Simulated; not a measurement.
# PdBr3Cs, PBEsol: a self-consistent calculation at fixed positions

Program: an electronic-structure code (development build), plane waves with its own PAW datasets. The cell is a known structure type with other elements put in, at an estimated volume. It was generated, and needn't be a real material.

## Input

Lengths are in Å, energies in eV and positions fractional. Keys for the starting density, mixing and convergence are left out.

```yaml
crystal:
  lattice:
    - [5.456736, 0.0, 0.0]
    - [0.0, 5.456736, 0.0]
    - [0.0, 0.0, 5.456736]
  atoms:
    - { symbol: Pd, position: [0.0, 0.0, 0.0], spin: 2.0 }
    - { symbol: Br, position: [0.5, 0.0, 0.0] }
    - { symbol: Br, position: [0.0, 0.5, 0.0] }
    - { symbol: Br, position: [0.0, 0.0, 0.5] }
    - { symbol: Cs, position: [0.5, 0.5, 0.5] }
kpoints:
  mp_grid: { grid: [4, 4, 4], shift: [0.5, 0.5, 0.5] }
magnetization:
  spin_polarized: true
scf:
  occupations: { method: gaussian, width: 0.0243 }
hamiltonian:
  pseudopotentials: { kind: paw }
  xc: pbesol
basis:
  ecutwfc: 420
```

## Result

- Free energy: -20706.2822 eV per cell, -4141.2564 eV per atom (its zero depends on the PAW datasets)
- Energy extrapolated to zero smearing: -20706.2822 eV per cell
- Valence electrons: 48
- k-points at the start of the run: 4
- Spin: collinear, with every site's spin moment under 0.01 μB

Electrons near each atom are the smooth valence density's integral over a sphere (radii in Å: Pd 1.40, Br 1.40, Cs 1.40). The spheres may overlap, only waves up to 11 Å⁻¹ are summed, and the values aren't ionic charges.

| Atom | Electrons |
|---|---|
| Pd 1 | 16.94 |
| Br 2 | 6.00 |
| Br 3 | 6.00 |
| Br 4 | 6.00 |
| Cs 5 | 6.68 |

Long-wave Fourier components of the smooth valence density, as its integral over the cell times exp(-iG·r), in electrons:

| h k l | d, Å | Re | Im |
|---|---|---|---|
| 0 0 1 | 5.457 | 14.7 | 0.00 |
| 0 1 0 | 5.457 | 14.7 | 0.00 |
| 1 0 0 | 5.457 | 14.7 | 0.00 |
| 0 1 1 | 3.858 | 13.9 | 0.00 |
| 0 1 -1 | 3.858 | 13.9 | 0.00 |
| 1 0 1 | 3.858 | 13.9 | 0.00 |
| 1 0 -1 | 3.858 | 13.9 | 0.00 |
| 1 1 0 | 3.858 | 13.9 | 0.00 |
| 1 -1 0 | 3.858 | 13.9 | 0.00 |
| 1 1 1 | 3.150 | -0.54 | 0.00 |
| 1 1 -1 | 3.150 | -0.54 | 0.00 |
| 1 -1 1 | 3.150 | -0.54 | 0.00 |
| 1 -1 -1 | 3.150 | -0.54 | 0.00 |
| 0 0 2 | 2.728 | 20.0 | 0.00 |

This state isn't known to be the ground state.
